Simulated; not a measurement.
# Si2Sn4Nb10, PBE: a self-consistent calculation at fixed positions

Program: an electronic-structure code (development build), plane waves with its own PAW datasets. The cell is a crystal's, with a point defect. It was generated, and needn't be a real material.

## Input

Lengths are in Å, energies in eV and positions fractional. Keys for the starting density, mixing and convergence are left out.

```yaml
crystal:
  lattice:
    - [-0.002751, -0.001627, 5.137589]
    - [5.269361, -5.285009, 2.567641]
    - [5.275568, 5.288465, -2.573285]
  atoms:
    - { symbol: Si, position: [0.664097, 0.496871, 0.825018] }
    - { symbol: Sn, position: [0.164186, 0.1622, 0.502416] }
    - { symbol: Sn, position: [0.315322, 0.509888, 0.161237] }
    - { symbol: Sn, position: [0.816518, 0.832231, 0.495222] }
    - { symbol: Nb, position: [0.224482, 0.851901, 0.283716] }
    - { symbol: Nb, position: [0.089305, 0.70836, 0.874302] }
    - { symbol: Nb, position: [0.77355, 0.135106, 0.708331] }
    - { symbol: Nb, position: [0.931407, 0.274359, 0.146342] }
    - { symbol: Nb, position: [0.281674, 0.277254, 0.863737] }
    - { symbol: Nb, position: [0.429893, 0.866313, 0.715452] }
    - { symbol: Nb, position: [0.717354, 0.709478, 0.151293] }
    - { symbol: Nb, position: [0.558254, 0.148842, 0.265351] }
    - { symbol: Nb, position: [0.735821, 0.499342, 0.507212] }
    - { symbol: Nb, position: [0.234459, 0.498008, 0.494846] }
    - { symbol: Si, position: [0.2497, 0.009055, 0.985963] }
    - { symbol: Sn, position: [0.762872, 0.980484, 0.008417] }
kpoints:
  mp_grid: { grid: [4, 3, 3], shift: [0.5, 0.5, 0.0] }
magnetization:
  spin_polarized: false
scf:
  occupations: { method: fermi_dirac }
  lower_state_search: "off"
hamiltonian:
  pseudopotentials: { kind: paw }
  xc: pbe
basis:
  ecutwfc: 420
```

## Result

- Free energy: -70893.4324 eV per cell, -4430.8395 eV per atom (its zero depends on the PAW datasets)
- Energy extrapolated to zero smearing: -70893.2784 eV per cell
- Valence electrons: 194
- k-points at the start of the run: 18
- Spin: not polarised

Electrons near each atom are the smooth valence density's integral over a sphere (radii in Å: Si 1.40, Sn 1.40, Nb 1.40). The spheres may overlap, only waves up to 11 Å⁻¹ are summed, and the values aren't ionic charges.

| Atom | Electrons |
|---|---|
| Si 1 | 3.34 |
| Sn 2 | 12.68 |
| Sn 3 | 12.75 |
| Sn 4 | 12.66 |
| Nb 5 | 11.46 |
| Nb 6 | 11.40 |
| Nb 7 | 11.36 |
| Nb 8 | 11.38 |
| Nb 9 | 11.39 |
| Nb 10 | 11.41 |
| Nb 11 | 11.42 |
| Nb 12 | 11.46 |
| Nb 13 | 11.55 |
| Nb 14 | 11.54 |
| Si 15 | 4.01 |
| Sn 16 | 13.14 |

Long-wave Fourier components of the smooth valence density, as its integral over the cell times exp(-iG·r), in electrons:

| h k l | d, Å | Re | Im |
|---|---|---|---|
| 0 0 1 | 7.468 | -3.90 | -10.2 |
| 0 1 0 | 7.463 | 9.12 | 1.54 |
| 0 1 -1 | 5.286 | 3.58 | -7.13 |
| 0 1 1 | 5.272 | 6.79 | 9.03 |
| 1 1 -1 | 4.622 | 3.08 | 18.3 |
| 1 0 -1 | 4.620 | -2.11 | -0.06 |
| 1 0 0 | 4.620 | 3.65 | -0.66 |
| 1 1 0 | 4.617 | -6.84 | 15.2 |
| 0 0 2 | 3.734 | 5.02 | -9.88 |
| 0 2 0 | 3.732 | -7.44 | -1.97 |
| 1 1 -2 | 3.480 | -3.69 | 9.32 |
| 1 0 -2 | 3.478 | 1.13 | 5.24 |
| 1 2 -1 | 3.478 | 4.78 | 4.53 |
| 1 -1 0 | 3.477 | 5.34 | 15.3 |

This state isn't known to be the ground state.
